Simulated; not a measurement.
# WOBr4, PBEsol with spin-orbit coupling: a self-consistent calculation at fixed positions

Program: an electronic-structure code (development build), plane waves with its own PAW datasets. The cell is a known structure type with other elements put in, at an estimated volume. It was generated, and needn't be a real material.

## Input

Lengths are in Å, energies in eV and positions fractional. Keys for the starting density, mixing and convergence are left out.

```yaml
crystal:
  lattice:
    - [0.0, 0.0, 4.147479]
    - [4.40183, -4.40183, 2.07374]
    - [4.40183, 4.40183, -2.07374]
  atoms:
    - { symbol: W, position: [0.0, 0.0, 0.0], spin: 1, spin_axis: [0.67086, 0.67086, -0.31605] }
    - { symbol: O, position: [0.545, 0.0, 0.0] }
    - { symbol: Br, position: [0.3373, 0.8085, 0.3253] }
    - { symbol: Br, position: [0.1458, 0.6747, 0.8085] }
    - { symbol: Br, position: [0.8205, 0.1915, 0.6747] }
    - { symbol: Br, position: [0.012, 0.3253, 0.1915] }
kpoints:
  mp_grid: { grid: [5, 3, 3], shift: [0.5, 0.5, 0.5] }
magnetization:
  noncollinear: true
  spin_orbit: true
scf:
  occupations: { method: fermi_dirac }
hamiltonian:
  pseudopotentials: { kind: paw_fr }
  xc: pbesol
total_charge: -2
basis:
  ecutwfc: 420
```

## Result

- Free energy: -21780.2566 eV per cell, -3630.0428 eV per atom (its zero depends on the PAW datasets)
- Energy extrapolated to zero smearing: -21780.1938 eV per cell
- Valence electrons: 50
- k-points at the start of the run: 45
- Spin: spinor wavefunctions
- Total spin moment of the cell: about (0.0, 0.0, -0.7) μB

Electrons near each atom are the smooth valence density's integral over a sphere (radii in Å: W 1.40, O 0.95, Br 1.40). The spheres may overlap, only waves up to 11 Å⁻¹ are summed, and the values aren't ionic charges. The spin moments are the program's own, under a smooth weight round each atom that overlaps its neighbours', so an atom can show some of a neighbour's spin and they needn't add up to the total.

| Atom | Electrons | Spin moment (x, y, z), μB |
|---|---|---|
| W 1 | 13.11 | 0.00, -0.01, -0.36 |
| O 2 | 5.68 | 0.00, 0.00, -0.05 |
| Br 3 | 6.33 | 0.00, 0.00, -0.03 |
| Br 4 | 6.33 | 0.00, 0.00, -0.03 |
| Br 5 | 6.33 | 0.00, 0.00, -0.03 |
| Br 6 | 6.33 | 0.00, 0.00, -0.03 |

Long-wave Fourier components of the smooth valence density, as its integral over the cell times exp(-iG·r), in electrons:

| h k l | d, Å | Re | Im |
|---|---|---|---|
| 0 0 1 | 6.225 | 16.3 | 0.00 |
| 0 1 0 | 6.225 | 16.3 | 0.00 |
| 0 1 1 | 4.402 | 12.1 | 0.00 |
| 0 1 -1 | 4.402 | 12.1 | 0.00 |
| 1 1 -1 | 3.752 | 10.3 | -1.86 |
| 1 0 -1 | 3.752 | 10.3 | -1.86 |
| 1 1 0 | 3.752 | 10.3 | -1.86 |
| 1 0 0 | 3.752 | 10.3 | -1.86 |
| 0 0 2 | 3.113 | 3.91 | 0.00 |
| 0 2 0 | 3.113 | 3.91 | 0.00 |
| 1 1 -2 | 2.855 | 2.02 | 1.68 |
| 1 2 -1 | 2.855 | -5.12 | 5.50 |
| 1 0 -2 | 2.855 | -5.12 | 5.50 |
| 1 2 0 | 2.855 | 2.02 | 1.68 |

This state isn't known to be the ground state.
